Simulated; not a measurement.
# Li2CuO2, a composed functional: a self-consistent calculation at fixed positions

Program: an electronic-structure code (development build), plane waves with its own PAW datasets. The cell matches entry 1006073 of the Crystallography Open Database, at 1.007 times its volume per atom.

## Input

Lengths are in Å, energies in eV and positions fractional. Keys for the starting density, mixing and convergence are left out.

```yaml
crystal:
  lattice:
    - [-1.83495414, 1.43465919, 4.70704886]
    - [1.83495414, -1.43465919, 4.70704886]
    - [1.83495414, 1.43465919, -4.70704886]
  atoms:
    - { symbol: Li, position: [0.2869, 0.7869, 0.5] }
    - { symbol: Li, position: [0.7131, 0.2131, 0.5] }
    - { symbol: Cu, position: [0.0, 0.5, 0.5], spin: 1.0 }
    - { symbol: O, position: [0.3578, 0.3578, 0.0] }
    - { symbol: O, position: [0.6422, 0.6422, 0.0] }
kpoints:
  mp_grid: { grid: [4, 3, 5], shift: [0, 0, 0] }
magnetization:
  spin_polarized: true
scf:
  occupations: { method: cold, width: 0.0254 }
hamiltonian:
  pseudopotentials: { kind: paw }
  xc:
    exchange: pbe
    correlation: pbe
    exx: [{ coeff: 0.164, omega: 1.153 }, { coeff: 0.122 }]
basis:
  ecutwfc: 420
```

## Result

The hybrid ran on the mesh above. Its free energy and density were then corrected to a 7×5×8 mesh, by adding the change that a PBE run showed between the two meshes.

- Free energy: -8170.7832 eV per cell, -1634.1566 eV per atom (its zero depends on the PAW datasets)
- Valence electrons: 37
- k-points at the start of the run: 31
- Spin: collinear
- Total spin moment of the cell: about 1.0 μB

Electrons near each atom are the smooth valence density's integral over a sphere (radii in Å: Li 1.40, Cu 1.40, O 0.95). The spheres may overlap, only waves up to 11 Å⁻¹ are summed, and the values aren't ionic charges. The spin moments are the program's own, from other spheres that don't overlap.

| Atom | Electrons | Spin moment, μB |
|---|---|---|
| Li 1 | 3.81 | 0.00 |
| Li 2 | 3.81 | 0.00 |
| Cu 3 | 18.98 | 0.66 |
| O 4 | 5.72 | 0.17 |
| O 5 | 5.72 | 0.17 |

Long-wave Fourier components of the smooth valence density, as its integral over the cell times exp(-iG·r), in electrons:

| h k l | d, Å | Re | Im |
|---|---|---|---|
| 1 1 -1 | 4.707 | 10.1 | 0.00 |
| 0 1 0 | 3.419 | -20.5 | 0.00 |
| 1 0 -1 | 3.419 | -20.5 | 0.00 |
| 0 1 -1 | 2.745 | 7.66 | 0.00 |
| 1 0 0 | 2.745 | 7.66 | 0.00 |
| 1 2 -1 | 2.385 | -8.20 | 0.00 |
| 2 1 -2 | 2.385 | -8.20 | 0.00 |
| 2 2 -2 | 2.353 | 8.06 | 0.00 |
| 0 0 1 | 2.260 | -8.61 | 0.00 |
| 1 -1 0 | 2.260 | -8.61 | 0.00 |
| 1 2 -2 | 2.118 | 19.8 | 0.00 |
| 2 1 -1 | 2.118 | 19.8 | 0.00 |
| 0 2 -1 | 2.038 | -10.2 | 0.00 |
| 1 1 0 | 2.038 | -10.2 | 0.00 |

This state isn't known to be the ground state.
